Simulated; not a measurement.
# Rh2Se6, PBE: a self-consistent calculation at fixed positions

Program: an electronic-structure code (development build), plane waves with its own PAW datasets. The cell is a known structure type with other elements put in, at an estimated volume. It was generated, and needn't be a real material.

## Input

Lengths are in Å, energies in eV and positions fractional. Keys for the starting density, mixing and convergence are left out.

```yaml
crystal:
  lattice:
    - [0.0, -3.43174486, 5.05747129]
    - [2.78090194, -2.01081828, -5.05747129]
    - [3.9354197, 2.01081828, 5.05747129]
  atoms:
    - { symbol: Rh, position: [0.0, 0.0, 0.0], spin: 1, spin_axis: [0.604, 0.63004, 0.48809] }
    - { symbol: Rh, position: [0.5, 0.5, 0.5], spin: 1, spin_axis: [-0.98784, -0.1511, -0.03665] }
    - { symbol: Se, position: [0.417, 0.917, 0.75] }
    - { symbol: Se, position: [0.083, 0.25, 0.75] }
    - { symbol: Se, position: [0.75, 0.583, 0.75] }
    - { symbol: Se, position: [0.583, 0.083, 0.25] }
    - { symbol: Se, position: [0.917, 0.75, 0.25] }
    - { symbol: Se, position: [0.25, 0.417, 0.25] }
kpoints:
  mp_grid: { grid: [4, 4, 3], shift: [0.0, 0.0, 0.0] }
magnetization:
  noncollinear: true
  spin_orbit: false
scf:
  occupations: { method: fermi_dirac }
hamiltonian:
  pseudopotentials: { kind: paw }
  xc: pbe
total_charge: -1
basis:
  ecutwfc: 420
```

## Result

- Free energy: -45611.2798 eV per cell, -5701.4100 eV per atom (its zero depends on the PAW datasets)
- Energy extrapolated to zero smearing: -45611.1875 eV per cell
- Valence electrons: 131
- k-points at the start of the run: 17
- Spin: spinor wavefunctions, with every site's spin moment under 0.01 μB

Electrons near each atom are the smooth valence density's integral over a sphere (radii in Å: Rh 1.40, Se 1.40). The spheres may overlap, only waves up to 11 Å⁻¹ are summed, and the values aren't ionic charges.

| Atom | Electrons |
|---|---|
| Rh 1 | 16.45 |
| Rh 2 | 16.45 |
| Se 3 | 14.92 |
| Se 4 | 14.92 |
| Se 5 | 14.92 |
| Se 6 | 14.92 |
| Se 7 | 14.92 |
| Se 8 | 14.92 |

Long-wave Fourier components of the smooth valence density, as its integral over the cell times exp(-iG·r), in electrons:

| h k l | d, Å | Re | Im |
|---|---|---|---|
| 1 0 1 | 4.504 | 27.0 | 0.00 |
| 0 1 -1 | 4.504 | 27.0 | 0.00 |
| 1 -1 0 | 4.504 | 27.0 | 0.00 |
| 1 0 -1 | 3.331 | 23.2 | 0.00 |
| 0 1 1 | 3.331 | 23.2 | 0.00 |
| 1 -1 2 | 3.331 | 23.2 | 0.00 |
| 1 1 0 | 3.056 | -11.2 | 0.00 |
| 2 -1 1 | 3.056 | -11.2 | 0.00 |
| 1 -2 1 | 3.056 | -11.2 | 0.00 |
| 0 0 2 | 2.857 | -42.5 | 0.00 |
| 1 1 1 | 2.695 | 52.2 | 0.00 |
| 1 1 -1 | 2.695 | -52.2 | 0.00 |
| 1 -2 0 | 2.695 | -52.2 | 0.00 |
| 2 -1 0 | 2.695 | 52.2 | 0.00 |

This state isn't known to be the ground state.
